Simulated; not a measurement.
# Al8C3N4, PBE: a self-consistent calculation at fixed positions

Program: an electronic-structure code (development build), plane waves with its own PAW datasets. The cell is strained, with displaced atoms. It was generated, and needn't be a real material.

## Input

Lengths are in Å, energies in eV and positions fractional. Keys for the starting density, mixing and convergence are left out.

```yaml
crystal:
  lattice:
    - [3.169843, 0.004623, -0.000261]
    - [-1.580918, 2.737461, 0.001049]
    - [-0.004159, -1.820448, 18.136616]
  atoms:
    - { symbol: Al, position: [0.735945, 0.401541, 0.052931] }
    - { symbol: Al, position: [0.210237, 0.42682, 0.676378] }
    - { symbol: C, position: [0.18036, 0.384603, 0.569928] }
    - { symbol: Al, position: [0.93439, 0.855201, 0.81088] }
    - { symbol: Al, position: [0.067603, 0.163196, 0.186019] }
    - { symbol: "N", position: [0.743135, 0.448546, 0.158128] }
    - { symbol: Al, position: [0.867579, 0.7394, 0.560326] }
    - { symbol: C, position: [0.77059, 0.613625, 0.429788] }
    - { symbol: Al, position: [0.275268, 0.586977, 0.94328] }
    - { symbol: "N", position: [0.302521, 0.582945, 0.839451] }
    - { symbol: Al, position: [0.177189, 0.351702, 0.458232] }
    - { symbol: "N", position: [0.126444, 0.237281, 0.295871] }
    - { symbol: C, position: [0.984947, 0.917186, 0.999581] }
    - { symbol: "N", position: [0.951349, 0.779911, 0.698953] }
    - { symbol: Al, position: [0.759757, 0.518253, 0.330017] }
kpoints:
  mp_grid: { grid: [7, 7, 1], shift: [0.0, 0.5, 0.0] }
magnetization:
  spin_polarized: false
scf:
  occupations: { method: fermi_dirac }
  lower_state_search: "off"
hamiltonian:
  pseudopotentials: { kind: paw }
  xc: pbe
basis:
  ecutwfc: 420
```

## Result

- Free energy: -6595.4770 eV per cell, -439.6985 eV per atom (its zero depends on the PAW datasets)
- Energy extrapolated to zero smearing: -6595.4421 eV per cell
- Valence electrons: 56
- k-points at the start of the run: 25
- Spin: not polarised

Electrons near each atom are the smooth valence density's integral over a sphere (radii in Å: Al 1.40, C 1.06, N 1.02). The spheres may overlap, only waves up to 11 Å⁻¹ are summed, and the values aren't ionic charges.

| Atom | Electrons |
|---|---|
| Al 1 | 3.12 |
| Al 2 | 3.71 |
| C 3 | 4.41 |
| Al 4 | 3.23 |
| Al 5 | 3.29 |
| N 6 | 5.14 |
| Al 7 | 3.68 |
| C 8 | 4.24 |
| Al 9 | 2.98 |
| N 10 | 5.15 |
| Al 11 | 3.56 |
| N 12 | 5.09 |
| C 13 | 4.10 |
| N 14 | 5.17 |
| Al 15 | 3.50 |

Long-wave Fourier components of the smooth valence density, as its integral over the cell times exp(-iG·r), in electrons:

| h k l | d, Å | Re | Im |
|---|---|---|---|
| 0 0 1 | 18.137 | -1.43 | 0.42 |
| 0 0 2 | 9.069 | -1.73 | -0.62 |
| 0 0 3 | 6.046 | 0.14 | 0.39 |
| 0 0 4 | 4.534 | -0.19 | -0.10 |
| 0 0 5 | 3.627 | 1.22 | -0.29 |
| 0 0 6 | 3.023 | 7.35 | 0.56 |
| 1 0 0 | 2.744 | 8.85 | -0.90 |
| 1 -1 0 | 2.737 | 7.29 | -1.29 |
| 0 1 -1 | 2.736 | 9.68 | 0.76 |
| 1 0 -1 | 2.733 | -5.93 | 0.25 |
| 1 -1 1 | 2.726 | -4.91 | -1.87 |
| 0 1 0 | 2.726 | -7.75 | 1.58 |
| 1 0 1 | 2.693 | 2.99 | 1.04 |
| 1 -1 -1 | 2.687 | 0.41 | -0.12 |

This state isn't known to be the ground state.
